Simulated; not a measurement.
# Re2Ga2Si2, r2SCAN: a self-consistent calculation at fixed positions

Program: an electronic-structure code (development build), plane waves with its own PAW datasets. The cell is strained, with displaced atoms. It was generated, and needn't be a real material.

## Input

Lengths are in Å, energies in eV and positions fractional. Keys for the starting density, mixing and convergence are left out.

```yaml
crystal:
  lattice:
    - [3.139873, -0.004814, -0.007775]
    - [-0.004814, 3.131748, -0.014618]
    - [-0.019604, -0.03686, 7.81654]
  atoms:
    - { symbol: Re, position: [0.686941, 0.784759, 0.742701] }
    - { symbol: Re, position: [0.270426, 0.222791, 0.29581] }
    - { symbol: Ga, position: [0.263483, 0.271115, 0.919284] }
    - { symbol: Ga, position: [0.778342, 0.734707, 0.078725] }
    - { symbol: Si, position: [0.760879, 0.793527, 0.430994] }
    - { symbol: Si, position: [0.237436, 0.247789, 0.566326] }
kpoints:
  mp_grid: { grid: [6, 6, 3], shift: [0.0, 0.5, 0.5] }
magnetization:
  spin_polarized: false
scf:
  occupations: { method: fermi_dirac }
  lower_state_search: "off"
hamiltonian:
  pseudopotentials: { kind: paw }
  xc: r2scan
basis:
  ecutwfc: 500
```

## Result

- Free energy: -30619.9834 eV per cell, -5103.3306 eV per atom (its zero depends on the PAW datasets)
- Energy extrapolated to zero smearing: -30619.9763 eV per cell
- Valence electrons: 64
- k-points at the start of the run: 54
- Spin: not polarised

Electrons near each atom are the smooth valence density's integral over a sphere (radii in Å: Re 1.40, Ga 1.40, Si 1.40). The spheres may overlap, only waves up to 11 Å⁻¹ are summed, and the values aren't ionic charges.

| Atom | Electrons |
|---|---|
| Re 1 | 14.08 |
| Re 2 | 14.32 |
| Ga 3 | 12.75 |
| Ga 4 | 12.51 |
| Si 5 | 4.55 |
| Si 6 | 4.60 |

Long-wave Fourier components of the smooth valence density, as its integral over the cell times exp(-iG·r), in electrons:

| h k l | d, Å | Re | Im |
|---|---|---|---|
| 0 0 1 | 7.816 | 10.8 | 0.65 |
| 0 0 2 | 3.908 | -5.46 | 4.99 |
| 1 0 0 | 3.140 | -3.52 | -0.77 |
| 0 1 0 | 3.132 | 1.69 | -0.12 |
| 1 0 -1 | 2.919 | 6.84 | 5.21 |
| 0 1 -1 | 2.917 | 3.55 | 1.92 |
| 1 0 1 | 2.909 | -4.67 | -1.36 |
| 0 1 1 | 2.898 | -8.64 | 2.17 |
| 0 0 3 | 2.605 | 7.09 | -2.43 |
| 0 1 -2 | 2.455 | -20.1 | -1.14 |
| 1 0 -2 | 2.454 | -13.2 | 1.53 |
| 1 0 2 | 2.442 | 20.3 | -2.46 |
| 0 1 2 | 2.433 | 13.6 | -0.45 |
| 1 -1 0 | 2.221 | 25.0 | -0.06 |

This state isn't known to be the ground state.
